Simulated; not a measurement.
# P4Eu4Sn3Si, r2SCAN: a self-consistent calculation at fixed positions

Program: an electronic-structure code (development build), plane waves with its own PAW datasets. The cell is a crystal's, with a point defect. It was generated, and needn't be a real material.

## Input

Lengths are in Å, energies in eV and positions fractional. Keys for the starting density, mixing and convergence are left out.

```yaml
crystal:
  lattice:
    - [8.592233, 0.294997, 0.215559]
    - [0.147499, 4.099248, 0.006378]
    - [0.220733, 0.013062, 8.336099]
  atoms:
    - { symbol: P, position: [0.106037, 0.223774, 0.166549] }
    - { symbol: P, position: [0.6385, 0.280341, 0.152033] }
    - { symbol: P, position: [0.384482, 0.746686, 0.820734] }
    - { symbol: P, position: [0.852299, 0.761512, 0.836574] }
    - { symbol: Eu, position: [0.125936, 0.246264, 0.807744] }
    - { symbol: Eu, position: [0.629499, 0.218759, 0.818364] }
    - { symbol: Eu, position: [0.361532, 0.756705, 0.15411] }
    - { symbol: Eu, position: [0.893043, 0.815369, 0.18274] }
    - { symbol: Sn, position: [0.127633, 0.179968, 0.463848] }
    - { symbol: Sn, position: [0.657113, 0.256345, 0.467461] }
    - { symbol: Si, position: [0.374922, 0.749908, 0.58017] }
    - { symbol: Sn, position: [0.894109, 0.733774, 0.549036] }
kpoints:
  mp_grid: { grid: [2, 5, 2], shift: [0.0, 0.0, 0.5] }
magnetization:
  spin_polarized: false
scf:
  occupations: { method: fermi_dirac, width: 0.0106 }
hamiltonian:
  pseudopotentials: { kind: paw }
  xc: r2scan
basis:
  ecutwfc: 500
```

## Result

- Free energy: -56891.8077 eV per cell, -4740.9840 eV per atom (its zero depends on the PAW datasets)
- Energy extrapolated to zero smearing: -56891.8014 eV per cell
- Valence electrons: 134
- k-points at the start of the run: 10
- Spin: not polarised

Electrons near each atom are the smooth valence density's integral over a sphere (radii in Å: P 1.39, Eu 1.40, Sn 1.40, Si 1.40). The spheres may overlap, only waves up to 11 Å⁻¹ are summed, and the values aren't ionic charges.

| Atom | Electrons |
|---|---|
| P 1 | 4.73 |
| P 2 | 4.50 |
| P 3 | 4.91 |
| P 4 | 4.71 |
| Eu 5 | 14.75 |
| Eu 6 | 14.84 |
| Eu 7 | 14.70 |
| Eu 8 | 14.82 |
| Sn 9 | 12.38 |
| Sn 10 | 12.26 |
| Si 11 | 3.40 |
| Sn 12 | 12.46 |

Long-wave Fourier components of the smooth valence density, as its integral over the cell times exp(-iG·r), in electrons:

| h k l | d, Å | Re | Im |
|---|---|---|---|
| 1 0 0 | 8.567 | 11.9 | 6.39 |
| 0 0 1 | 8.328 | -4.27 | 2.06 |
| 1 0 1 | 6.131 | -11.9 | -9.51 |
| 1 0 -1 | 5.824 | -7.90 | -5.23 |
| 2 0 0 | 4.284 | -2.39 | -8.26 |
| 0 0 2 | 4.164 | -7.08 | -2.87 |
| 0 1 0 | 4.092 | 11.0 | -7.95 |
| 2 0 1 | 3.892 | 25.3 | 8.95 |
| 1 0 2 | 3.823 | 0.87 | 1.37 |
| 1 1 0 | 3.797 | 4.44 | 4.86 |
| 2 0 -1 | 3.732 | -22.5 | 9.91 |
| 0 1 1 | 3.673 | 23.3 | 5.68 |
| 0 1 -1 | 3.672 | -22.3 | 12.2 |
| 1 0 -2 | 3.672 | 4.01 | 7.80 |

This state isn't known to be the ground state.
